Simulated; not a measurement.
# Pd6Sc2, PBE +U with spin-orbit coupling: a self-consistent calculation at fixed positions

Program: an electronic-structure code (development build), plane waves with its own PAW datasets. The cell matches entry 1523568 of the Crystallography Open Database, at 1.008 times its volume per atom.

## Input

Lengths are in Å, energies in eV and positions fractional. Keys for the starting density, mixing and convergence are left out.

```yaml
crystal:
  lattice:
    - [3.9801685, 0.0, 0.0]
    - [0.0, 7.96033701, 0.0]
    - [0.0, 0.0, 3.9801685]
  atoms:
    - { symbol: Pd, position: [0.0, 0.25, 0.5], spin: 1, spin_axis: [0.0, 0.0, 1.0] }
    - { symbol: Pd, position: [0.0, 0.75, 0.5], spin: 1, spin_axis: [0.0, 0.0, 1.0] }
    - { symbol: Pd, position: [0.5, 0.0, 0.5], spin: 1, spin_axis: [0.0, 0.0, 1.0] }
    - { symbol: Pd, position: [0.5, 0.5, 0.5], spin: 1, spin_axis: [0.0, 0.0, 1.0] }
    - { symbol: Pd, position: [0.5, 0.25, 0.0], spin: 1, spin_axis: [0.0, 0.0, 1.0] }
    - { symbol: Pd, position: [0.5, 0.75, 0.0], spin: 1, spin_axis: [0.0, 0.0, 1.0] }
    - { symbol: Sc, position: [0.0, 0.0, 0.0] }
    - { symbol: Sc, position: [0.0, 0.5, 0.0] }
kpoints:
  mp_grid: { grid: [5, 3, 5], shift: [0.5, 0.5, 0.5] }
magnetization:
  noncollinear: true
  spin_orbit: true
scf:
  occupations: { method: fermi_dirac, width: 0.0262 }
hamiltonian:
  pseudopotentials: { kind: paw_fr }
  xc: pbe
  hubbard:
    projectors: all-electron-ortho-atomic
    sites: [{ species: Pd, l: d, u_eff: 2.68 }]
basis:
  ecutwfc: 420
```

## Result

- Free energy: -46124.0280 eV per cell, -5765.5035 eV per atom (its zero depends on the PAW datasets)
- Energy extrapolated to zero smearing: -46124.0237 eV per cell
- Valence electrons: 130
- k-points at the start of the run: 18
- Spin: spinor wavefunctions, with every site's spin moment under 0.01 μB

Electrons near each atom are the smooth valence density's integral over a sphere (radii in Å: Pd 1.40, Sc 1.40). The spheres may overlap, only waves up to 11 Å⁻¹ are summed, and the values aren't ionic charges.

| Atom | Electrons |
|---|---|
| Pd 1 | 17.44 |
| Pd 2 | 17.44 |
| Pd 3 | 17.44 |
| Pd 4 | 17.44 |
| Pd 5 | 17.44 |
| Pd 6 | 17.44 |
| Sc 7 | 9.61 |
| Sc 8 | 9.61 |

Eigenvalues of the Hubbard occupation matrices (spin and orbital together):

- Pd 1 4d: 0.94 0.94 0.95 0.95 0.95 0.95 0.96 0.96 0.96 0.96
- Pd 2 4d: 0.94 0.94 0.95 0.95 0.95 0.95 0.96 0.96 0.96 0.96
- Pd 3 4d: 0.94 0.94 0.95 0.95 0.95 0.95 0.96 0.96 0.97 0.97
- Pd 4 4d: 0.94 0.94 0.95 0.95 0.95 0.95 0.96 0.96 0.97 0.97
- Pd 5 4d: 0.94 0.94 0.95 0.95 0.95 0.95 0.96 0.96 0.96 0.96
- Pd 6 4d: 0.94 0.94 0.95 0.95 0.95 0.95 0.96 0.96 0.96 0.96

Long-wave Fourier components of the smooth valence density, as its integral over the cell times exp(-iG·r), in electrons:

| h k l | d, Å | Re | Im |
|---|---|---|---|
| 0 2 0 | 3.980 | -12.6 | 0.00 |
| 0 0 1 | 3.980 | -12.6 | 0.00 |
| 1 0 0 | 3.980 | -12.6 | 0.00 |
| 0 2 1 | 2.814 | -10.3 | 0.00 |
| 0 2 -1 | 2.814 | -10.3 | 0.00 |
| 1 2 0 | 2.814 | -10.3 | 0.00 |
| 1 -2 0 | 2.814 | -10.3 | 0.00 |
| 1 0 1 | 2.814 | -10.3 | 0.00 |
| 1 0 -1 | 2.814 | -10.3 | 0.00 |
| 1 2 1 | 2.298 | 63.2 | 0.00 |
| 1 2 -1 | 2.298 | 63.2 | 0.00 |
| 1 -2 1 | 2.298 | 63.2 | 0.00 |
| 1 -2 -1 | 2.298 | 63.2 | 0.00 |
| 0 4 0 | 1.990 | 52.2 | 0.00 |

This state isn't known to be the ground state.
